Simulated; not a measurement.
# Cs2Hg2F5, PBEsol: a self-consistent calculation at fixed positions

Program: an electronic-structure code (development build), plane waves with its own PAW datasets. The cell is a crystal's, with a point defect. It was generated, and needn't be a real material.

## Input

Lengths are in Å, energies in eV and positions fractional. Keys for the starting density, mixing and convergence are left out.

```yaml
crystal:
  lattice:
    - [4.558701, -0.016799, -4.554553]
    - [-0.008241, 4.54551, 0.008558]
    - [4.577962, 0.000317, 4.573813]
  atoms:
    - { symbol: Cs, position: [0.96923, 0.992928, 0.008163] }
    - { symbol: Cs, position: [0.486155, 0.983334, 0.488771] }
    - { symbol: Hg, position: [0.95881, 0.453483, 0.496433] }
    - { symbol: Hg, position: [0.501245, 0.487763, 0.013865] }
    - { symbol: F, position: [0.260776, 0.463602, 0.780815] }
    - { symbol: F, position: [0.815098, 0.53445, 0.215749] }
    - { symbol: F, position: [0.988398, 0.019931, 0.48706] }
    - { symbol: F, position: [0.550208, 0.972094, 0.988466] }
    - { symbol: F, position: [0.763515, 0.464855, 0.746588] }
kpoints:
  mp_grid: { grid: [3, 4, 3], shift: [0.5, 0.0, 0.5] }
magnetization:
  spin_polarized: false
scf:
  occupations: { method: fermi_dirac, width: 0.0121 }
  lower_state_search: "off"
hamiltonian:
  pseudopotentials: { kind: paw }
  xc: pbesol
basis:
  ecutwfc: 420
```

## Result

- Free energy: -42511.1441 eV per cell, -4723.4605 eV per atom (its zero depends on the PAW datasets)
- Energy extrapolated to zero smearing: -42511.1433 eV per cell
- Valence electrons: 93
- k-points at the start of the run: 19
- Spin: not polarised

Electrons near each atom are the smooth valence density's integral over a sphere (radii in Å: Cs 1.40, Hg 1.40, F 0.96). The spheres may overlap, only waves up to 11 Å⁻¹ are summed, and the values aren't ionic charges.

| Atom | Electrons |
|---|---|
| Cs 1 | 6.72 |
| Cs 2 | 6.67 |
| Hg 3 | 18.78 |
| Hg 4 | 18.51 |
| F 5 | 6.63 |
| F 6 | 6.68 |
| F 7 | 6.70 |
| F 8 | 6.64 |
| F 9 | 6.69 |

Long-wave Fourier components of the smooth valence density, as its integral over the cell times exp(-iG·r), in electrons:

| h k l | d, Å | Re | Im |
|---|---|---|---|
| 0 0 1 | 6.471 | 2.71 | 3.97 |
| 1 0 0 | 6.444 | 2.44 | 14.1 |
| 1 0 1 | 4.568 | -27.0 | -3.18 |
| 1 0 -1 | 4.564 | -38.4 | 1.08 |
| 0 1 0 | 4.545 | -26.5 | -6.17 |
| 1 -1 0 | 3.724 | -0.63 | -1.88 |
| 0 1 1 | 3.720 | 0.87 | -0.30 |
| 0 1 -1 | 3.719 | -6.43 | 9.49 |
| 1 1 0 | 3.705 | -1.54 | -10.6 |
| 0 0 2 | 3.236 | 28.1 | -0.37 |
| 1 -1 1 | 3.228 | 17.1 | -0.22 |
| 1 -1 -1 | 3.227 | 28.2 | 1.10 |
| 2 0 0 | 3.222 | 26.3 | 11.5 |
| 1 1 1 | 3.216 | 14.3 | 11.9 |

This state isn't known to be the ground state.
